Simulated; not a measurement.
# AsF3Cs, a composed functional: a self-consistent calculation at fixed positions

Program: an electronic-structure code (development build), plane waves with its own PAW datasets. The cell is a known structure type with other elements put in, at an estimated volume. It was generated, and needn't be a real material.

## Input

Lengths are in Å, energies in eV and positions fractional. Keys for the starting density, mixing and convergence are left out.

```yaml
crystal:
  lattice:
    - [4.588811, 0.0, 0.0]
    - [0.0, 4.588811, 0.0]
    - [0.0, 0.0, 4.588811]
  atoms:
    - { symbol: As, position: [0.0, 0.0, 0.0] }
    - { symbol: F, position: [0.5, 0.0, 0.0] }
    - { symbol: F, position: [0.0, 0.5, 0.0] }
    - { symbol: F, position: [0.0, 0.0, 0.5] }
    - { symbol: Cs, position: [0.5, 0.5, 0.5] }
kpoints:
  mp_grid: { grid: [4, 4, 4], shift: [0.0, 0.0, 0.0] }
magnetization:
  spin_polarized: false
scf:
  occupations: { method: tetrahedron }
  lower_state_search: "off"
hamiltonian:
  pseudopotentials: { kind: paw }
  xc:
    exchange: { pbe: { weight: 1.0, kappa: 1.167, mu: 0.1937 } }
    correlation: { pbe: { weight: 1.0, beta: 0.0316 } }
basis:
  ecutwfc: 420
```

## Result

- Free energy: -12959.9881 eV per cell, -2591.9976 eV per atom (its zero depends on the PAW datasets)
- Valence electrons: 45
- k-points at the start of the run: 10
- Spin: not polarised

Electrons near each atom are the smooth valence density's integral over a sphere (radii in Å: As 1.40, F 0.96, Cs 1.40). The spheres may overlap, only waves up to 11 Å⁻¹ are summed, and the values aren't ionic charges.

| Atom | Electrons |
|---|---|
| As 1 | 13.45 |
| F 2 | 6.63 |
| F 3 | 6.63 |
| F 4 | 6.63 |
| Cs 5 | 6.70 |

Long-wave Fourier components of the smooth valence density, as its integral over the cell times exp(-iG·r), in electrons:

| h k l | d, Å | Re | Im |
|---|---|---|---|
| 0 0 1 | 4.589 | 13.1 | 0.00 |
| 0 1 0 | 4.589 | 13.1 | 0.00 |
| 1 0 0 | 4.589 | 13.1 | 0.00 |
| 0 1 1 | 3.245 | 8.11 | 0.00 |
| 0 1 -1 | 3.245 | 8.11 | 0.00 |
| 1 0 1 | 3.245 | 8.11 | 0.00 |
| 1 0 -1 | 3.245 | 8.11 | 0.00 |
| 1 1 0 | 3.245 | 8.11 | 0.00 |
| 1 -1 0 | 3.245 | 8.11 | 0.00 |
| 1 1 1 | 2.649 | -8.39 | 0.00 |
| 1 1 -1 | 2.649 | -8.39 | 0.00 |
| 1 -1 1 | 2.649 | -8.39 | 0.00 |
| 1 -1 -1 | 2.649 | -8.39 | 0.00 |
| 0 0 2 | 2.294 | 23.1 | 0.00 |

This state isn't known to be the ground state.
